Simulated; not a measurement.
# Ba9Cd6As12, r2SCAN: a self-consistent calculation at fixed positions

Program: an electronic-structure code (development build), plane waves with its own PAW datasets. The cell is a slab in vacuum. It was generated, and needn't be a real material.

## Input

Lengths are in Å, energies in eV and positions fractional. Keys for the starting density, mixing and convergence are left out.

```yaml
crystal:
  lattice:
    - [4.777127, 0.0, 0.0]
    - [-2.255719, 8.618134, 0.0]
    - [0.0, 0.0, 30.259082]
  atoms:
    - { symbol: Ba, position: [0.102748, 0.305617, 0.012067] }
    - { symbol: Ba, position: [0.297982, 0.588693, 0.239121] }
    - { symbol: Ba, position: [0.473565, 0.923956, 0.457526] }
    - { symbol: Ba, position: [0.842823, 0.757167, 0.040769] }
    - { symbol: Ba, position: [0.059941, 0.101923, 0.268211] }
    - { symbol: Ba, position: [0.272147, 0.398643, 0.498757] }
    - { symbol: Ba, position: [0.075068, 0.19734, 0.138197] }
    - { symbol: Ba, position: [0.281938, 0.485768, 0.372039] }
    - { symbol: Ba, position: [0.414301, 0.854501, 0.595917] }
    - { symbol: Cd, position: [0.432453, 0.842801, 0.130233] }
    - { symbol: Cd, position: [0.585443, 0.141306, 0.360634] }
    - { symbol: Cd, position: [0.79228, 0.477276, 0.590339] }
    - { symbol: Cd, position: [0.822492, 0.594963, 0.159305] }
    - { symbol: Cd, position: [0.995568, 0.864001, 0.378058] }
    - { symbol: Cd, position: [0.205933, 0.170654, 0.600999] }
    - { symbol: As, position: [0.31183, 0.551006, 0.100798] }
    - { symbol: As, position: [0.446074, 0.886621, 0.327253] }
    - { symbol: As, position: [0.643521, 0.172417, 0.540736] }
    - { symbol: As, position: [0.942021, 0.862008, 0.184224] }
    - { symbol: As, position: [0.055334, 0.171397, 0.404543] }
    - { symbol: As, position: [0.305811, 0.482599, 0.643842] }
    - { symbol: As, position: [0.548182, 0.098287, 0.06225] }
    - { symbol: As, position: [0.687108, 0.354247, 0.293994] }
    - { symbol: As, position: [0.887376, 0.738247, 0.524503] }
    - { symbol: As, position: [0.661131, 0.301115, 0.212115] }
    - { symbol: As, position: [0.888844, 0.600957, 0.435946] }
    - { symbol: As, position: [0.057052, 0.947907, 0.669573] }
kpoints:
  mp_grid: { grid: [4, 2, 1], shift: [0.0, 0.0, 0.0] }
magnetization:
  spin_polarized: false
scf:
  occupations: { method: fermi_dirac, width: 0.0566 }
  lower_state_search: "off"
hamiltonian:
  pseudopotentials: { kind: paw }
  xc: r2scan
basis:
  ecutwfc: 500
```

## Result

- Free energy: -161682.0684 eV per cell, -5988.2248 eV per atom (its zero depends on the PAW datasets)
- Energy extrapolated to zero smearing: -161681.9932 eV per cell
- Valence electrons: 390
- k-points at the start of the run: 6
- Spin: not polarised

Electrons near each atom are the smooth valence density's integral over a sphere (radii in Å: Ba 1.40, Cd 1.40, As 1.40). The spheres may overlap, only waves up to 11 Å⁻¹ are summed, and the values aren't ionic charges.

| Atom | Electrons |
|---|---|
| Ba 1 | 7.32 |
| Ba 2 | 7.33 |
| Ba 3 | 7.34 |
| Ba 4 | 7.30 |
| Ba 5 | 7.36 |
| Ba 6 | 7.34 |
| Ba 7 | 7.37 |
| Ba 8 | 7.41 |
| Ba 9 | 7.39 |
| Cd 10 | 18.68 |
| Cd 11 | 18.92 |
| Cd 12 | 18.60 |
| Cd 13 | 18.79 |
| Cd 14 | 18.74 |
| Cd 15 | 18.64 |
| As 16 | 14.05 |
| As 17 | 14.17 |
| As 18 | 14.01 |
| As 19 | 14.14 |
| As 20 | 14.15 |
| As 21 | 13.72 |
| As 22 | 13.96 |
| As 23 | 14.10 |
| As 24 | 13.85 |
| As 25 | 14.05 |
| As 26 | 13.96 |
| As 27 | 13.70 |

Long-wave Fourier components of the smooth valence density, as its integral over the cell times exp(-iG·r), in electrons:

| h k l | d, Å | Re | Im |
|---|---|---|---|
| 0 0 1 | 30.259 | -92.2 | -126 |
| 0 0 2 | 15.130 | 21.8 | -80.5 |
| 0 0 3 | 10.086 | 11.7 | -7.27 |
| 0 1 0 | 8.618 | 12.0 | -4.53 |
| 0 1 1 | 8.289 | 1.35 | 8.61 |
| 0 1 -1 | 8.289 | -18.5 | 29.1 |
| 0 0 4 | 7.565 | -90.4 | -20.3 |
| 0 1 2 | 7.489 | 10.5 | 28.1 |
| 0 1 -2 | 7.489 | -16.2 | -28.3 |
| 0 1 3 | 6.552 | 67.5 | -62.5 |
| 0 1 -3 | 6.552 | -5.98 | -10.0 |
| 0 0 5 | 6.052 | 40.7 | 28.8 |
| 0 1 4 | 5.685 | -50.8 | -28.0 |
| 0 1 -4 | 5.685 | 16.8 | -6.09 |

This state isn't known to be the ground state.
